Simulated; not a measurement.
# Se2Yb2, r2SCAN0: a self-consistent calculation at fixed positions

Program: an electronic-structure code (development build), plane waves with its own PAW datasets. The cell is strained, with displaced atoms. It was generated, and needn't be a real material.

## Input

Lengths are in Å, energies in eV and positions fractional. Keys for the starting density, mixing and convergence are left out.

```yaml
crystal:
  lattice:
    - [-2.635926, 5.432298, 2.88369]
    - [2.716109, 0.072194, 2.819484]
    - [2.868384, 2.872418, -0.080081]
  atoms:
    - { symbol: Se, position: [0.251432, 0.754541, 0.521231] }
    - { symbol: Se, position: [0.744869, 0.193801, 0.545747] }
    - { symbol: Yb, position: [0.015746, 0.07484, 0.013122], spin: 1.0 }
    - { symbol: Yb, position: [0.519599, 0.550848, 0.953922], spin: 1.0 }
kpoints:
  mp_grid: { grid: [2, 3, 3], shift: [0, 0, 0] }
magnetization:
  spin_polarized: true
scf:
  occupations: { method: fermi_dirac, width: 0.0314 }
hamiltonian:
  pseudopotentials: { kind: paw }
  xc: r2scan0
basis:
  ecutwfc: 500
```

## Result

The hybrid ran on the mesh above. Its free energy and density were then corrected to a 3×5×5 mesh, by adding the change that an r2SCAN run showed between the two meshes.

- Free energy: -38563.7261 eV per cell, -9640.9315 eV per atom (its zero depends on the PAW datasets)
- Valence electrons: 80
- k-points at the start of the run: 10
- Spin: collinear, with every site's spin moment under 0.01 μB

Electrons near each atom are the smooth valence density's integral over a sphere (radii in Å: Se 1.40, Yb 1.40). The spheres may overlap, only waves up to 11 Å⁻¹ are summed, and the values aren't ionic charges.

| Atom | Electrons |
|---|---|
| Se 1 | 15.37 |
| Se 2 | 15.43 |
| Yb 3 | 22.30 |
| Yb 4 | 22.34 |

Long-wave Fourier components of the smooth valence density, as its integral over the cell times exp(-iG·r), in electrons:

| h k l | d, Å | Re | Im |
|---|---|---|---|
| 1 0 0 | 6.373 | -0.55 | 0.51 |
| 1 0 1 | 3.444 | -1.38 | -5.92 |
| 0 1 0 | 3.397 | 3.43 | -1.74 |
| 0 0 1 | 3.378 | 11.5 | 8.55 |
| 0 1 1 | 3.372 | -5.32 | -8.62 |
| 1 1 1 | 3.255 | 8.02 | -12.4 |
| 2 0 0 | 3.186 | 10.7 | -8.11 |
| 1 -1 0 | 3.139 | 10.5 | 12.9 |
| 1 1 0 | 2.874 | 48.8 | -12.0 |
| 2 0 1 | 2.771 | 51.4 | -7.57 |
| 1 -1 -1 | 2.766 | 50.6 | 6.68 |
| 1 0 -1 | 2.670 | 3.19 | 6.38 |
| 2 1 1 | 2.581 | -0.42 | -6.27 |
| 2 -1 0 | 2.457 | -3.29 | 3.24 |

This state isn't known to be the ground state.
